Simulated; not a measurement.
# AuPt, RPBE: a self-consistent calculation at fixed positions

Program: an electronic-structure code (development build), plane waves with its own PAW datasets. The system is an isolated atom, molecule or cluster in a periodic box.

## Input

Lengths are in Å, energies in eV and positions fractional. Keys for the starting density, mixing and convergence are left out.

```yaml
crystal:
  lattice:
    - [9.034933, 0.0, 0.0]
    - [0.0, 11.412587, 0.0]
    - [0.0, 0.0, 9.960828]
  atoms:
    - { symbol: Au, position: [0.89828, 0.771965, 0.938249] }
    - { symbol: Pt, position: [0.858728, 0.983412, 0.985687] }
kpoints:
  mp_grid: { grid: [1, 1, 1], shift: [0.0, 0.0, 0.0] }
magnetization:
  spin_polarized: false
scf:
  occupations: { method: fermi_dirac, width: 0.0846 }
  lower_state_search: "off"
hamiltonian:
  pseudopotentials: { kind: paw }
  xc: rpbe
basis:
  ecutwfc: 420
```

## Result

- Free energy: -25695.2787 eV per cell, -12847.6394 eV per atom (its zero depends on the PAW datasets)
- Energy extrapolated to zero smearing: -25695.1455 eV per cell
- Valence electrons: 37
- k-points at the start of the run: 1
- Spin: not polarised

Electrons near each atom are the smooth valence density's integral over a sphere (radii in Å: Au 1.40, Pt 1.40). The spheres may overlap, only waves up to 11 Å⁻¹ are summed, and the values aren't ionic charges.

| Atom | Electrons |
|---|---|
| Au 1 | 17.69 |
| Pt 2 | 16.62 |

Long-wave Fourier components of the smooth valence density, as its integral over the cell times exp(-iG·r), in electrons:

| h k l | d, Å | Re | Im |
|---|---|---|---|
| 0 1 0 | 11.413 | 19.9 | 20.0 |
| 0 0 1 | 9.961 | 33.7 | 8.37 |
| 1 0 0 | 9.035 | 25.0 | 23.8 |
| 0 1 1 | 7.505 | 11.9 | 20.3 |
| 0 1 -1 | 7.505 | 25.3 | 15.3 |
| 1 1 0 | 7.084 | 0.61 | 28.8 |
| 1 -1 0 | 7.084 | 23.8 | -0.82 |
| 1 0 1 | 6.692 | 17.8 | 27.9 |
| 1 0 -1 | 6.692 | 27.7 | 15.7 |
| 1 1 1 | 5.773 | -5.54 | 24.2 |
| 1 1 -1 | 5.773 | 7.74 | 28.5 |
| 1 -1 1 | 5.773 | 25.2 | 5.39 |
| 1 -1 -1 | 5.773 | 18.4 | -5.40 |
| 0 2 0 | 5.706 | -0.68 | 8.02 |

This state isn't known to be the ground state.
